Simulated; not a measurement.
# Pr4Sn4Mg2, PBE: a self-consistent calculation at fixed positions

Program: an electronic-structure code (development build), plane waves with its own PAW datasets. The cell is a known structure type with other elements put in, then strained and with its atoms displaced. It was generated, and needn't be a real material.

## Input

Lengths are in Å, energies in eV and positions fractional. Keys for the starting density, mixing and convergence are left out.

```yaml
crystal:
  lattice:
    - [7.60937, -0.065154, 0.135611]
    - [-0.065154, 7.875894, -0.058744]
    - [0.079872, -0.034599, 4.575538]
  atoms:
    - { symbol: Pr, position: [0.175801, 0.676228, 0.512264] }
    - { symbol: Pr, position: [0.311582, 0.18806, 0.517686] }
    - { symbol: Pr, position: [0.820669, 0.329255, 0.52543] }
    - { symbol: Pr, position: [0.688193, 0.830172, 0.488531] }
    - { symbol: Sn, position: [0.352931, 0.872862, 0.969586] }
    - { symbol: Sn, position: [0.143654, 0.381717, 0.965688] }
    - { symbol: Sn, position: [0.645143, 0.141349, 0.013097] }
    - { symbol: Sn, position: [0.878041, 0.633386, 0.997401] }
    - { symbol: Mg, position: [0.983656, 0.014478, 0.997815] }
    - { symbol: Mg, position: [0.497603, 0.493516, 0.026293] }
kpoints:
  mp_grid: { grid: [3, 3, 4], shift: [0.5, 0.0, 0.0] }
magnetization:
  spin_polarized: false
scf:
  occupations: { method: fermi_dirac }
  lower_state_search: "off"
hamiltonian:
  pseudopotentials: { kind: paw }
  xc: pbe
basis:
  ecutwfc: 420
```

## Result

- Free energy: -55685.5076 eV per cell, -5568.5508 eV per atom (its zero depends on the PAW datasets)
- Energy extrapolated to zero smearing: -55684.5499 eV per cell
- Valence electrons: 128
- k-points at the start of the run: 19
- Spin: not polarised

Electrons near each atom are the smooth valence density's integral over a sphere (radii in Å: Pr 1.40, Sn 1.40, Mg 1.40). The spheres may overlap, only waves up to 11 Å⁻¹ are summed, and the values aren't ionic charges.

| Atom | Electrons |
|---|---|
| Pr 1 | 10.46 |
| Pr 2 | 10.44 |
| Pr 3 | 10.45 |
| Pr 4 | 10.40 |
| Sn 5 | 12.38 |
| Sn 6 | 12.49 |
| Sn 7 | 12.44 |
| Sn 8 | 12.44 |
| Mg 9 | 8.91 |
| Mg 10 | 8.88 |

Long-wave Fourier components of the smooth valence density, as its integral over the cell times exp(-iG·r), in electrons:

| h k l | d, Å | Re | Im |
|---|---|---|---|
| 0 1 0 | 7.874 | -1.72 | -1.52 |
| 1 0 0 | 7.605 | 2.93 | -0.35 |
| 1 -1 0 | 5.516 | -11.1 | 0.46 |
| 1 1 0 | 5.426 | -9.03 | 4.15 |
| 0 0 1 | 4.573 | 24.6 | 4.86 |
| 1 0 1 | 3.981 | 4.88 | 2.92 |
| 0 1 -1 | 3.980 | -1.35 | -0.47 |
| 0 2 0 | 3.937 | -5.17 | 0.82 |
| 0 1 1 | 3.930 | 0.94 | -1.01 |
| 1 0 -1 | 3.860 | -4.04 | -2.88 |
| 2 0 0 | 3.803 | -11.3 | 1.83 |
| 1 -1 1 | 3.584 | 1.31 | -3.47 |
| 1 1 1 | 3.523 | 8.60 | -0.64 |
| 1 -2 0 | 3.520 | -8.06 | 2.82 |

This state isn't known to be the ground state.
